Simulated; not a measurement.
# ZnSe, a composed functional: a self-consistent calculation at fixed positions

Program: an electronic-structure code (development build), plane waves with its own PAW datasets. The cell is a known structure type with other elements put in, at an estimated volume. It was generated, and needn't be a real material.

## Input

Lengths are in Å, energies in eV and positions fractional. Keys for the starting density, mixing and convergence are left out.

```yaml
crystal:
  lattice:
    - [3.581705, 0.0, 0.0]
    - [0.0, 3.581705, 0.0]
    - [0.0, 0.0, 3.581705]
  atoms:
    - { symbol: Zn, position: [0.5, 0.5, 0.5] }
    - { symbol: Se, position: [0.0, 0.0, 0.0] }
kpoints:
  mp_grid: { grid: [3, 3, 3], shift: [0, 0, 0] }
magnetization:
  spin_polarized: false
scf:
  occupations: { method: fermi_dirac }
hamiltonian:
  pseudopotentials: { kind: paw }
  xc:
    exchange: pbe
    correlation: pbe
    exx: { coeff: 0.456, omega: 0.297 }
basis:
  ecutwfc: 420
```

## Result

The hybrid ran on the mesh above. Its free energy and density were then corrected to a 5×5×5 mesh, by adding the change that a PBE run showed between the two meshes.

- Free energy: -8790.2488 eV per cell, -4395.1244 eV per atom (its zero depends on the PAW datasets)
- Valence electrons: 28
- k-points at the start of the run: 4
- Spin: not polarised

Electrons near each atom are the smooth valence density's integral over a sphere (radii in Å: Zn 1.40, Se 1.40). The spheres may overlap, only waves up to 11 Å⁻¹ are summed, and the values aren't ionic charges.

| Atom | Electrons |
|---|---|
| Zn 1 | 10.58 |
| Se 2 | 14.91 |

Long-wave Fourier components of the smooth valence density, as its integral over the cell times exp(-iG·r), in electrons:

| h k l | d, Å | Re | Im |
|---|---|---|---|
| 0 0 1 | 3.582 | 3.04 | 0.00 |
| 0 1 0 | 3.582 | 3.04 | 0.00 |
| 1 0 0 | 3.582 | 3.04 | 0.00 |
| 0 1 1 | 2.533 | 17.2 | 0.00 |
| 0 1 -1 | 2.533 | 17.2 | 0.00 |
| 1 0 1 | 2.533 | 17.2 | 0.00 |
| 1 0 -1 | 2.533 | 17.2 | 0.00 |
| 1 1 0 | 2.533 | 17.2 | 0.00 |
| 1 -1 0 | 2.533 | 17.2 | 0.00 |
| 1 1 1 | 2.068 | 1.29 | 0.00 |
| 1 1 -1 | 2.068 | 1.29 | 0.00 |
| 1 -1 1 | 2.068 | 1.29 | 0.00 |
| 1 -1 -1 | 2.068 | 1.29 | 0.00 |
| 0 0 2 | 1.791 | 12.8 | 0.00 |

This state isn't known to be the ground state.
